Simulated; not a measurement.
# Te4S4Mn2, PBE: a self-consistent calculation at fixed positions

Program: an electronic-structure code (development build), plane waves with its own PAW datasets. The cell is disordered. It was generated, and needn't be a real material.

## Input

Lengths are in Å, energies in eV and positions fractional. Keys for the starting density, mixing and convergence are left out.

```yaml
crystal:
  lattice:
    - [7.255778, -0.175848, -1.17061]
    - [1.062881, 7.08139, -1.575571]
    - [1.414823, 0.045024, 5.282823]
  atoms:
    - { symbol: Te, position: [0.86704, 0.532966, 0.665797] }
    - { symbol: Te, position: [0.198025, 0.165806, 0.565607] }
    - { symbol: Te, position: [0.185071, 0.767973, 0.209412] }
    - { symbol: Te, position: [0.624208, 0.624669, 0.21462] }
    - { symbol: S, position: [0.79102, 0.088094, 0.586413] }
    - { symbol: S, position: [0.416236, 0.303486, 0.057709] }
    - { symbol: S, position: [0.507721, 0.390468, 0.586901] }
    - { symbol: S, position: [0.830781, 0.903859, 0.012198] }
    - { symbol: Mn, position: [0.482056, 0.860043, 0.77806] }
    - { symbol: Mn, position: [0.965123, 0.27068, 0.118083] }
kpoints:
  mp_grid: { grid: [3, 3, 4], shift: [0.0, 0.5, 0.0] }
magnetization:
  spin_polarized: false
scf:
  occupations: { method: fermi_dirac }
  lower_state_search: "off"
hamiltonian:
  pseudopotentials: { kind: paw }
  xc: pbe
basis:
  ecutwfc: 420
```

## Result

- Free energy: -39313.8063 eV per cell, -3931.3806 eV per atom (its zero depends on the PAW datasets)
- Energy extrapolated to zero smearing: -39313.4072 eV per cell
- Valence electrons: 118
- k-points at the start of the run: 19
- Spin: not polarised

Electrons near each atom are the smooth valence density's integral over a sphere (radii in Å: Te 1.40, S 1.32, Mn 1.40). The spheres may overlap, only waves up to 11 Å⁻¹ are summed, and the values aren't ionic charges.

| Atom | Electrons |
|---|---|
| Te 1 | 13.85 |
| Te 2 | 13.82 |
| Te 3 | 13.82 |
| Te 4 | 13.84 |
| S 5 | 4.88 |
| S 6 | 4.90 |
| S 7 | 4.91 |
| S 8 | 4.94 |
| Mn 9 | 13.67 |
| Mn 10 | 13.68 |

Long-wave Fourier components of the smooth valence density, as its integral over the cell times exp(-iG·r), in electrons:

| h k l | d, Å | Re | Im |
|---|---|---|---|
| 1 0 0 | 7.203 | 3.60 | 2.63 |
| 0 1 0 | 7.125 | -5.22 | 3.83 |
| 1 1 0 | 5.573 | -6.83 | -36.0 |
| 0 0 1 | 5.351 | 0.53 | -2.10 |
| 0 1 -1 | 4.707 | -5.06 | 0.33 |
| 1 -1 0 | 4.675 | 3.03 | 1.52 |
| 1 0 1 | 4.590 | -5.59 | -3.53 |
| 1 0 -1 | 4.052 | 4.35 | 12.9 |
| 0 1 1 | 3.950 | 5.58 | 15.9 |
| 1 1 -1 | 3.942 | 5.82 | 27.4 |
| 1 -1 1 | 3.939 | -5.15 | 5.66 |
| 1 1 1 | 3.783 | 10.2 | -22.8 |
| 2 0 0 | 3.601 | 4.76 | -0.02 |
| 0 2 0 | 3.562 | -18.1 | -2.39 |

This state isn't known to be the ground state.
